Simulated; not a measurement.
# Ru2PrGe2, PBE: a self-consistent calculation at fixed positions

Program: an electronic-structure code (development build), plane waves with its own PAW datasets. The cell is strained, with displaced atoms. It was generated, and needn't be a real material.

## Input

Lengths are in Å, energies in eV and positions fractional. Keys for the starting density, mixing and convergence are left out.

```yaml
crystal:
  lattice:
    - [-0.114253, 4.186018, 0.005369]
    - [4.150827, -0.114253, 0.012525]
    - [2.003564, 2.029572, -4.879623]
  atoms:
    - { symbol: Ru, position: [0.741752, 0.214786, 0.508195] }
    - { symbol: Ru, position: [0.250183, 0.751713, 0.50057] }
    - { symbol: Pr, position: [0.003911, 0.027508, 0.990958] }
    - { symbol: Ge, position: [0.397502, 0.398942, 0.241723] }
    - { symbol: Ge, position: [0.625684, 0.607039, 0.746715] }
kpoints:
  mp_grid: { grid: [5, 5, 4], shift: [0.0, 0.0, 0.0] }
magnetization:
  spin_polarized: true
scf:
  occupations: { method: gaussian, width: 0.0699 }
hamiltonian:
  pseudopotentials: { kind: paw }
  xc: pbe
basis:
  ecutwfc: 420
```

## Result

- Free energy: -27284.4687 eV per cell, -5456.8937 eV per atom (its zero depends on the PAW datasets)
- Energy extrapolated to zero smearing: -27284.4615 eV per cell
- Valence electrons: 73
- k-points at the start of the run: 51
- Spin: collinear
- Total spin moment of the cell: about 2.1 μB

Electrons near each atom are the smooth valence density's integral over a sphere (radii in Å: Ru 1.40, Pr 1.40, Ge 1.40). The spheres may overlap, only waves up to 11 Å⁻¹ are summed, and the values aren't ionic charges. The spin moments are the program's own, from other spheres that don't overlap.

| Atom | Electrons | Spin moment, μB |
|---|---|---|
| Ru 1 | 15.45 | -0.08 |
| Ru 2 | 15.45 | -0.08 |
| Pr 3 | 10.51 | 1.99 |
| Ge 4 | 13.56 | 0.00 |
| Ge 5 | 13.71 | 0.00 |

Long-wave Fourier components of the smooth valence density, as its integral over the cell times exp(-iG·r), in electrons:

| h k l | d, Å | Re | Im |
|---|---|---|---|
| 0 0 1 | 4.888 | -16.7 | 1.27 |
| 1 0 0 | 3.848 | -9.55 | 1.00 |
| 1 0 1 | 3.841 | -7.03 | 0.78 |
| 0 1 0 | 3.825 | -7.26 | -0.70 |
| 0 1 1 | 3.809 | -8.23 | -1.29 |
| 1 -1 0 | 3.028 | 5.59 | 1.37 |
| 1 1 1 | 2.867 | 5.35 | -3.69 |
| 1 -1 1 | 2.577 | 22.0 | -0.90 |
| 1 0 -1 | 2.574 | 16.5 | -1.55 |
| 1 -1 -1 | 2.571 | 19.9 | -0.39 |
| 0 1 -1 | 2.570 | 12.4 | -1.88 |
| 1 0 2 | 2.567 | 17.6 | 0.37 |
| 0 1 2 | 2.555 | 19.0 | 0.52 |
| 1 1 0 | 2.479 | 22.8 | 0.94 |

This state isn't known to be the ground state. An open f shell has many self-consistent states, and a run often ends in a higher one.
